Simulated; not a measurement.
# Yb, a composed functional +U: a self-consistent calculation at fixed positions

Program: an electronic-structure code (development build), plane waves with its own PAW datasets. The cell is a known structure type with other elements put in, then strained and with its atoms displaced. It was generated, and needn't be a real material.

## Input

Lengths are in Å, energies in eV and positions fractional. Keys for the starting density, mixing and convergence are left out.

```yaml
crystal:
  lattice:
    - [0.022739, 2.179229, 2.242211]
    - [2.268994, 0.006272, 2.258678]
    - [2.223321, 2.150022, 0.051945]
  atoms:
    - { symbol: Yb, position: [0.039496, 0.971802, 0.934198] }
kpoints:
  mp_grid: { grid: [7, 7, 7], shift: [0.5, 0.0, 0.0] }
magnetization:
  spin_polarized: false
scf:
  occupations: { method: fermi_dirac }
hamiltonian:
  pseudopotentials: { kind: paw }
  xc: { exchange: r2scan, correlation: pbe }
  hubbard:
    projectors: all-electron-ortho-atomic
    sites: [{ species: Yb, l: f, u_eff: 5.11 }]
basis:
  ecutwfc: 500
```

## Result

- Free energy: -13802.2369 eV per cell, -13802.2369 eV per atom (its zero depends on the PAW datasets)
- Energy extrapolated to zero smearing: -13802.2245 eV per cell
- Valence electrons: 24
- k-points at the start of the run: 172
- Spin: not polarised

Electrons near each atom are the smooth valence density's integral over a sphere (radii in Å: Yb 1.40). The spheres may overlap, only waves up to 11 Å⁻¹ are summed, and the values aren't ionic charges.

| Atom | Electrons |
|---|---|
| Yb 1 | 22.47 |

Eigenvalues of the Hubbard occupation matrices (for one spin):

- Yb 1 4f: 0.98 0.99 0.99 0.99 0.99 0.99 1.00

Long-wave Fourier components of the smooth valence density, as its integral over the cell times exp(-iG·r), in electrons:

| h k l | d, Å | Re | Im |
|---|---|---|---|
| 1 1 1 | 2.578 | 14.0 | 5.00 |
| 0 1 0 | 2.568 | 14.6 | 2.62 |
| 1 0 0 | 2.544 | 14.3 | -3.62 |
| 0 0 1 | 2.499 | 13.3 | 5.85 |
| 0 1 1 | 2.234 | 11.1 | 7.45 |
| 1 1 0 | 2.224 | 13.3 | -0.94 |
| 1 0 1 | 2.161 | 12.8 | 2.14 |
| 1 2 1 | 1.601 | 7.76 | 4.44 |
| 2 1 1 | 1.563 | 8.55 | 0.81 |
| 1 -1 0 | 1.562 | 7.81 | -3.54 |
| 1 0 -1 | 1.552 | 6.70 | -5.22 |
| 1 1 2 | 1.545 | 6.13 | 5.78 |
| 0 1 -1 | 1.537 | 8.12 | -1.95 |
| 0 2 1 | 1.356 | 4.72 | 4.56 |

This state isn't known to be the ground state.
